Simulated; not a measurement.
# Tm2Ta2Ga6, PBE: a self-consistent calculation at fixed positions

Program: an electronic-structure code (development build), plane waves with its own PAW datasets. The cell is a known structure type with other elements put in, at an estimated volume. It was generated, and needn't be a real material.

## Input

Lengths are in Å, energies in eV and positions fractional. Keys for the starting density, mixing and convergence are left out.

```yaml
crystal:
  lattice:
    - [6.36021935, 0.0, 0.0]
    - [-3.18011018, 5.50812271, 0.0]
    - [0.0, -3.67207743, 5.66937137]
  atoms:
    - { symbol: Tm, position: [0.2909, 0.5818, 0.8727], spin: 2.0 }
    - { symbol: Tm, position: [0.7909, 0.5818, 0.3727], spin: 2.0 }
    - { symbol: Ta, position: [0.0, 0.0, 0.0] }
    - { symbol: Ta, position: [0.5, 0.0, 0.5] }
    - { symbol: Ga, position: [0.1244, 0.4923, 0.2247] }
    - { symbol: Ga, position: [0.7324, 0.8568, 0.2247] }
    - { symbol: Ga, position: [0.3679, 0.1003, 0.2247] }
    - { symbol: Ga, position: [0.2324, 0.1003, 0.7247] }
    - { symbol: Ga, position: [0.8679, 0.4923, 0.7247] }
    - { symbol: Ga, position: [0.6244, 0.8568, 0.7247] }
kpoints:
  mp_grid: { grid: [4, 4, 3], shift: [0.0, 0.0, 0.0] }
magnetization:
  spin_polarized: true
scf:
  occupations: { method: gaussian, width: 0.0657 }
hamiltonian:
  pseudopotentials: { kind: paw }
  xc: pbe
basis:
  ecutwfc: 420
```

## Result

- Free energy: -68379.0691 eV per cell, -6837.9069 eV per atom (its zero depends on the PAW datasets)
- Energy extrapolated to zero smearing: -68379.0564 eV per cell
- Valence electrons: 150
- k-points at the start of the run: 26 (the crystal's symmetry wasn't imposed)
- Spin: collinear
- Total spin moment of the cell: about 2.5 μB

Electrons near each atom are the smooth valence density's integral over a sphere (radii in Å: Tm 1.40, Ta 1.40, Ga 1.40). The spheres may overlap, only waves up to 11 Å⁻¹ are summed, and the values aren't ionic charges. The spin moments are the program's own, from other spheres that don't overlap.

| Atom | Electrons | Spin moment, μB |
|---|---|---|
| Tm 1 | 21.14 | 1.28 |
| Tm 2 | 21.14 | 1.28 |
| Ta 3 | 11.64 | 0.01 |
| Ta 4 | 11.64 | 0.01 |
| Ga 5 | 12.37 | 0.00 |
| Ga 6 | 12.37 | 0.00 |
| Ga 7 | 12.37 | 0.00 |
| Ga 8 | 12.37 | 0.00 |
| Ga 9 | 12.37 | 0.00 |
| Ga 10 | 12.37 | 0.00 |

Long-wave Fourier components of the smooth valence density, as its integral over the cell times exp(-iG·r), in electrons:

| h k l | d, Å | Re | Im |
|---|---|---|---|
| 0 1 0 | 4.623 | -4.55 | 22.0 |
| 1 -1 1 | 4.623 | -4.54 | 22.0 |
| 1 0 -1 | 4.623 | -4.55 | -22.0 |
| 1 -1 -1 | 3.366 | 23.4 | 28.6 |
| 0 1 -2 | 3.366 | 23.4 | 28.6 |
| 1 0 1 | 3.366 | 23.4 | -28.6 |
| 1 -2 1 | 3.180 | 20.4 | 0.00 |
| 1 1 -1 | 3.180 | 20.4 | 0.00 |
| 2 -1 0 | 3.180 | 20.4 | 0.00 |
| 0 0 2 | 2.835 | -38.8 | 14.1 |
| 1 -2 0 | 2.774 | 40.7 | -6.52 |
| 1 1 0 | 2.774 | -40.7 | -6.52 |
| 1 -2 2 | 2.774 | -40.7 | -6.52 |
| 1 1 -2 | 2.774 | 40.7 | -6.52 |

This state isn't known to be the ground state. An open f shell has many self-consistent states, and a run often ends in a higher one.
